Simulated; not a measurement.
# Nd2Pd2P2, PBE +U: a self-consistent calculation at fixed positions

Program: an electronic-structure code (development build), plane waves with its own PAW datasets. The cell is strained, with displaced atoms. It was generated, and needn't be a real material.

## Input

Lengths are in Å, energies in eV and positions fractional. Keys for the starting density, mixing and convergence are left out.

```yaml
crystal:
  lattice:
    - [2.037878, 3.53438, -0.002221]
    - [-2.142423, 3.594739, 0.033469]
    - [-0.064939, 0.032827, 7.643188]
  atoms:
    - { symbol: Nd, position: [0.043278, 0.06353, 0.475015], spin: 3.0 }
    - { symbol: Nd, position: [0.998908, 0.003373, 0.024111], spin: 3.0 }
    - { symbol: Pd, position: [0.717384, 0.609581, 0.736797], spin: 1.0 }
    - { symbol: Pd, position: [0.415217, 0.339543, 0.246664], spin: 1.0 }
    - { symbol: P, position: [0.289253, 0.389063, 0.73916] }
    - { symbol: P, position: [0.613083, 0.68688, 0.253023] }
kpoints:
  mp_grid: { grid: [5, 5, 3], shift: [0.5, 0.5, 0.0] }
magnetization:
  spin_polarized: true
scf:
  occupations: { method: gaussian, width: 0.0101 }
hamiltonian:
  pseudopotentials: { kind: paw }
  xc: pbe
  hubbard:
    projectors: all-electron-ortho-atomic
    sites: [{ species: Nd, l: f, u_eff: 2.48 }]
basis:
  ecutwfc: 420
```

## Result

- Free energy: -30122.2810 eV per cell, -5020.3802 eV per atom (its zero depends on the PAW datasets)
- Energy extrapolated to zero smearing: -30122.2810 eV per cell
- Valence electrons: 74
- k-points at the start of the run: 38
- Spin: collinear
- Total spin moment of the cell: about 6.1 μB

Electrons near each atom are the smooth valence density's integral over a sphere (radii in Å: Nd 1.40, Pd 1.40, P 1.39). The spheres may overlap, only waves up to 11 Å⁻¹ are summed, and the values aren't ionic charges. The spin moments are the program's own, from other spheres that don't overlap.

| Atom | Electrons | Spin moment, μB |
|---|---|---|
| Nd 1 | 11.66 | 3.00 |
| Nd 2 | 11.59 | 3.03 |
| Pd 3 | 17.77 | -0.04 |
| Pd 4 | 17.99 | -0.03 |
| P 5 | 5.19 | -0.03 |
| P 6 | 5.61 | -0.03 |

Long-wave Fourier components of the smooth valence density, as its integral over the cell times exp(-iG·r), in electrons:

| h k l | d, Å | Re | Im |
|---|---|---|---|
| 0 0 1 | 7.642 | -1.42 | -3.75 |
| 0 0 2 | 3.821 | -16.4 | -3.01 |
| 0 1 0 | 3.651 | -4.80 | -5.40 |
| 1 1 0 | 3.563 | 6.58 | -3.75 |
| 1 0 0 | 3.560 | -0.93 | 3.37 |
| 0 1 1 | 3.319 | -14.1 | -4.15 |
| 0 1 -1 | 3.270 | 16.7 | 7.73 |
| 1 1 1 | 3.240 | 20.7 | -2.98 |
| 1 0 -1 | 3.240 | 15.4 | -6.18 |
| 1 1 -1 | 3.219 | -16.4 | 13.7 |
| 1 0 1 | 3.214 | -14.8 | 7.99 |
| 0 1 2 | 2.665 | 26.4 | 1.36 |
| 1 0 -2 | 2.618 | 20.5 | -6.44 |
| 1 1 2 | 2.617 | 14.6 | -3.90 |

This state isn't known to be the ground state. An open f shell has many self-consistent states, and a run often ends in a higher one.
